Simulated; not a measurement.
# Cr4Si2O8, PBE +U: a self-consistent calculation at fixed positions

Program: an electronic-structure code (development build), plane waves with its own PAW datasets. The cell is strained, with displaced atoms. It was generated, and needn't be a real material.

## Input

Lengths are in Å, energies in eV and positions fractional. Keys for the starting density, mixing and convergence are left out.

```yaml
crystal:
  lattice:
    - [-2.822141, 0.018067, 4.755321]
    - [2.974842, 0.030958, 4.846084]
    - [2.911118, 5.655237, 0.073922]
  atoms:
    - { symbol: Cr, position: [0.456187, 0.508438, 0.242572], spin: 3.0 }
    - { symbol: Cr, position: [0.736893, 0.758243, 0.239906], spin: -3.0 }
    - { symbol: Cr, position: [0.480893, 0.509592, 0.738601], spin: 3.0 }
    - { symbol: Cr, position: [0.258506, 0.21099, 0.741001], spin: -3.0 }
    - { symbol: Si, position: [0.130213, 0.111405, 0.261735] }
    - { symbol: Si, position: [0.852383, 0.89882, 0.713775] }
    - { symbol: O, position: [0.319233, 0.144171, 0.101453] }
    - { symbol: O, position: [0.136031, 0.32436, 0.351564] }
    - { symbol: O, position: [0.214235, 0.78787, 0.424245] }
    - { symbol: O, position: [0.736335, 0.269879, 0.095152] }
    - { symbol: O, position: [0.674122, 0.841909, 0.919472] }
    - { symbol: O, position: [0.855465, 0.680962, 0.591897] }
    - { symbol: O, position: [0.745127, 0.239668, 0.561695] }
    - { symbol: O, position: [0.227077, 0.784934, 0.891974] }
kpoints:
  mp_grid: { grid: [4, 4, 3], shift: [0.5, 0.5, 0.5] }
magnetization:
  spin_polarized: true
scf:
  occupations: { method: fermi_dirac }
hamiltonian:
  pseudopotentials: { kind: paw }
  xc: pbe
  hubbard:
    projectors: all-electron-ortho-atomic
    sites: [{ species: Cr, l: d, u_eff: 6.29 }]
basis:
  ecutwfc: 420
```

## Result

- Free energy: -19317.3458 eV per cell, -1379.8104 eV per atom (its zero depends on the PAW datasets)
- Energy extrapolated to zero smearing: -19317.3458 eV per cell
- Valence electrons: 112
- k-points at the start of the run: 24
- Spin: collinear
- Total spin moment of the cell: about 0.0 μB

Electrons near each atom are the smooth valence density's integral over a sphere (radii in Å: Cr 1.40, Si 1.40, O 0.95). The spheres may overlap, only waves up to 11 Å⁻¹ are summed, and the values aren't ionic charges. The spin moments are the program's own, from other spheres that don't overlap.

| Atom | Electrons | Spin moment, μB |
|---|---|---|
| Cr 1 | 13.36 | 2.97 |
| Cr 2 | 13.47 | -2.90 |
| Cr 3 | 13.37 | 2.92 |
| Cr 4 | 13.07 | -3.10 |
| Si 5 | 7.29 | 0.00 |
| Si 6 | 5.79 | 0.00 |
| O 7 | 5.83 | 0.06 |
| O 8 | 5.96 | 0.04 |
| O 9 | 5.87 | -0.03 |
| O 10 | 5.75 | -0.06 |
| O 11 | 5.79 | 0.04 |
| O 12 | 5.84 | 0.03 |
| O 13 | 5.84 | -0.04 |
| O 14 | 5.74 | -0.06 |

Long-wave Fourier components of the smooth valence density, as its integral over the cell times exp(-iG·r), in electrons:

| h k l | d, Å | Re | Im |
|---|---|---|---|
| 0 0 1 | 5.649 | -0.66 | -2.32 |
| 1 1 0 | 4.799 | 0.52 | -0.32 |
| 0 1 1 | 4.612 | 13.8 | 3.45 |
| 0 1 0 | 4.581 | -12.5 | 1.60 |
| 1 0 0 | 4.492 | -17.6 | -4.03 |
| 1 0 -1 | 4.487 | -18.6 | 1.12 |
| 1 1 1 | 3.675 | -5.00 | 0.39 |
| 1 1 -1 | 3.639 | -0.45 | -3.61 |
| 0 1 2 | 3.028 | 3.59 | 4.30 |
| 0 1 -1 | 3.002 | 0.19 | -2.10 |
| 1 0 1 | 2.986 | 0.34 | -0.46 |
| 1 0 -2 | 2.982 | 2.72 | 3.95 |
| 1 -1 -1 | 2.897 | -4.50 | 1.33 |
| 0 0 2 | 2.824 | -25.1 | -4.04 |

This state isn't known to be the ground state.
